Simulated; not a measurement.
# Ag2O4Rb2, a composed functional: a self-consistent calculation at fixed positions

Program: an electronic-structure code (development build), plane waves with its own PAW datasets. The cell is a known structure type with other elements put in, at an estimated volume. It was generated, and needn't be a real material.

## Input

Lengths are in Å, energies in eV and positions fractional. Keys for the starting density, mixing and convergence are left out.

```yaml
crystal:
  lattice:
    - [4.868767, 0.0, 0.0]
    - [2.434384, -6.121609, 0.0]
    - [0.0, 0.0, -5.530838]
  atoms:
    - { symbol: Ag, position: [0.0, 0.0, 0.75] }
    - { symbol: Ag, position: [0.0, 0.0, 0.25] }
    - { symbol: O, position: [0.104, 0.792, 0.0] }
    - { symbol: O, position: [0.896, 0.208, 0.5] }
    - { symbol: O, position: [0.896, 0.208, 0.0] }
    - { symbol: O, position: [0.104, 0.792, 0.5] }
    - { symbol: Rb, position: [0.308, 0.384, 0.75] }
    - { symbol: Rb, position: [0.692, 0.616, 0.25] }
kpoints:
  mp_grid: { grid: [3, 2, 2], shift: [0, 0, 0] }
magnetization:
  spin_polarized: false
scf:
  occupations: { method: cold, width: 0.0205 }
hamiltonian:
  pseudopotentials: { kind: paw }
  xc: { exchange: pbesol, correlation: pbesol, exx: { coeff: 0.155 } }
basis:
  ecutwfc: 420
```

## Result

The hybrid ran on the mesh above. Its free energy and density were then corrected to a 4×3×3 mesh, by adding the change that a PBEsol run showed between the two meshes.

- Free energy: -23768.0085 eV per cell, -2971.0011 eV per atom (its zero depends on the PAW datasets)
- Valence electrons: 80
- k-points at the start of the run: 8
- Spin: not polarised

Electrons near each atom are the smooth valence density's integral over a sphere (radii in Å: Ag 1.40, O 0.95, Rb 1.40). The spheres may overlap, only waves up to 11 Å⁻¹ are summed, and the values aren't ionic charges.

| Atom | Electrons |
|---|---|
| Ag 1 | 19.31 |
| Ag 2 | 19.31 |
| O 3 | 5.74 |
| O 4 | 5.74 |
| O 5 | 5.74 |
| O 6 | 5.74 |
| Rb 7 | 7.47 |
| Rb 8 | 7.47 |

Long-wave Fourier components of the smooth valence density, as the integral over the cell of the density times exp(-iG·r), in electrons:

| h k l | d, Å | Re | Im |
|---|---|---|---|
| 0 1 0 | 6.122 | 29.0 | 0.00 |
| 1 1 0 | 4.524 | 43.7 | 0.00 |
| 1 0 0 | 4.524 | 43.7 | 0.00 |
| 0 1 1 | 4.104 | 7.67 | 0.00 |
| 0 1 -1 | 4.104 | -7.67 | 0.00 |
| 1 0 1 | 3.502 | 9.36 | 0.00 |
| 1 0 -1 | 3.502 | -9.36 | 0.00 |
| 1 1 1 | 3.502 | -9.36 | 0.00 |
| 1 1 -1 | 3.502 | 9.36 | 0.00 |
| 1 2 0 | 3.128 | 26.3 | 0.00 |
| 1 -1 0 | 3.128 | 26.3 | 0.00 |
| 0 2 0 | 3.061 | 10.2 | 0.00 |
| 0 0 2 | 2.765 | -13.8 | 0.00 |
| 1 2 1 | 2.723 | 3.38 | 0.00 |

This state isn't known to be the ground state.
